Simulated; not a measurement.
# PdCoO2C, r2SCAN: a self-consistent calculation at fixed positions

Program: an electronic-structure code (development build), plane waves with its own PAW datasets. The cell is a crystal's, with a point defect. It was generated, and needn't be a real material.

## Input

Lengths are in Å, energies in eV and positions fractional. Keys for the starting density, mixing and convergence are left out.

```yaml
crystal:
  lattice:
    - [1.381457, 2.481221, 0.000804]
    - [-1.452199, 2.522064, 0.063552]
    - [-0.10787, -1.589923, 6.201178]
  atoms:
    - { symbol: Pd, position: [0.003528, 0.973514, 0.980195] }
    - { symbol: Co, position: [0.533552, 0.4704, 0.505554] }
    - { symbol: O, position: [0.108708, 0.064637, 0.32451] }
    - { symbol: O, position: [0.92048, 0.887562, 0.674586] }
    - { symbol: C, position: [0.736612, 0.914012, 0.269711] }
kpoints:
  mp_grid: { grid: [7, 7, 3], shift: [0.5, 0.5, 0.0] }
magnetization:
  spin_polarized: false
scf:
  occupations: { method: fermi_dirac }
  lower_state_search: "off"
hamiltonian:
  pseudopotentials: { kind: paw }
  xc: r2scan
basis:
  ecutwfc: 500
```

## Result

- Free energy: -13496.6802 eV per cell, -2699.3360 eV per atom (its zero depends on the PAW datasets)
- Energy extrapolated to zero smearing: -13496.6246 eV per cell
- Valence electrons: 51
- k-points at the start of the run: 74
- Spin: not polarised

Electrons near each atom are the smooth valence density's integral over a sphere (radii in Å: Pd 1.40, Co 1.39, O 0.95, C 1.06). The spheres may overlap, only waves up to 11 Å⁻¹ are summed, and the values aren't ionic charges.

| Atom | Electrons |
|---|---|
| Pd 1 | 17.62 |
| Co 2 | 17.86 |
| O 3 | 6.13 |
| O 4 | 5.78 |
| C 5 | 4.56 |

Long-wave Fourier components of the smooth valence density, as its integral over the cell times exp(-iG·r), in electrons:

| h k l | d, Å | Re | Im |
|---|---|---|---|
| 0 0 1 | 6.217 | -5.08 | -0.80 |
| 0 0 2 | 3.108 | 17.0 | 2.48 |
| 0 1 0 | 2.488 | 6.28 | 1.46 |
| 1 1 -1 | 2.470 | 1.94 | -0.99 |
| 1 1 0 | 2.430 | 22.4 | 2.67 |
| 1 0 0 | 2.407 | 4.49 | 3.31 |
| 0 1 -1 | 2.379 | 19.6 | 4.09 |
| 1 0 -1 | 2.370 | 19.2 | -3.78 |
| 0 1 1 | 2.246 | 13.6 | 1.95 |
| 1 1 -2 | 2.181 | 13.3 | -1.62 |
| 1 0 1 | 2.136 | 13.7 | -1.16 |
| 1 1 1 | 2.101 | -7.60 | 3.02 |
| 0 0 3 | 2.072 | 4.26 | 5.04 |
| 1 0 -2 | 2.062 | -7.75 | -1.27 |

This state isn't known to be the ground state.
